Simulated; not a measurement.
# Si2NdCo2, r2SCAN: a self-consistent calculation at fixed positions

Program: an electronic-structure code (development build), plane waves with its own PAW datasets. The cell is disordered. It was generated, and needn't be a real material.

## Input

Lengths are in Å, energies in eV and positions fractional. Keys for the starting density, mixing and convergence are left out.

```yaml
crystal:
  lattice:
    - [4.387495, 0.694623, -0.106126]
    - [-0.153257, 5.174179, -0.075182]
    - [-0.18017, 0.527502, 3.904252]
  atoms:
    - { symbol: Si, position: [0.555672, 0.197151, 0.024669] }
    - { symbol: Si, position: [0.761785, 0.572939, 0.928524] }
    - { symbol: Nd, position: [0.100199, 0.259437, 0.495078] }
    - { symbol: Co, position: [0.844668, 0.799152, 0.399958] }
    - { symbol: Co, position: [0.337152, 0.804951, 0.156878] }
kpoints:
  mp_grid: { grid: [4, 4, 5], shift: [0.0, 0.5, 0.5] }
magnetization:
  spin_polarized: false
scf:
  occupations: { method: fermi_dirac }
  lower_state_search: standard
hamiltonian:
  pseudopotentials: { kind: paw }
  xc: r2scan
basis:
  ecutwfc: 500
```

## Result

- Free energy: -18882.5338 eV per cell, -3776.5068 eV per atom (its zero depends on the PAW datasets)
- Energy extrapolated to zero smearing: -18882.3177 eV per cell
- Valence electrons: 56
- k-points at the start of the run: 40
- Spin: not polarised

Electrons near each atom are the smooth valence density's integral over a sphere (radii in Å: Si 1.40, Nd 1.40, Co 1.39). The spheres may overlap, only waves up to 11 Å⁻¹ are summed, and the values aren't ionic charges.

| Atom | Electrons |
|---|---|
| Si 1 | 3.56 |
| Si 2 | 3.62 |
| Nd 3 | 11.66 |
| Co 4 | 16.83 |
| Co 5 | 16.59 |

Long-wave Fourier components of the smooth valence density, as its integral over the cell times exp(-iG·r), in electrons:

| h k l | d, Å | Re | Im |
|---|---|---|---|
| 0 1 0 | 5.093 | 7.63 | 17.1 |
| 1 0 0 | 4.398 | 6.29 | -2.95 |
| 0 0 1 | 3.907 | -8.66 | -19.8 |
| 1 1 0 | 3.575 | -5.81 | -5.87 |
| 0 1 1 | 3.311 | 16.1 | -3.58 |
| 1 -1 0 | 3.127 | 3.07 | 2.57 |
| 1 0 -1 | 3.019 | -12.3 | -10.6 |
| 0 1 -1 | 2.924 | -17.0 | 8.75 |
| 1 0 1 | 2.832 | -17.8 | -8.12 |
| 1 1 1 | 2.688 | 11.3 | -10.1 |
| 1 -1 -1 | 2.604 | -18.6 | -4.47 |
| 1 1 -1 | 2.589 | 14.9 | -6.33 |
| 0 2 0 | 2.546 | -23.4 | 13.7 |
| 1 2 0 | 2.344 | -2.48 | 2.94 |

This state isn't known to be the ground state.
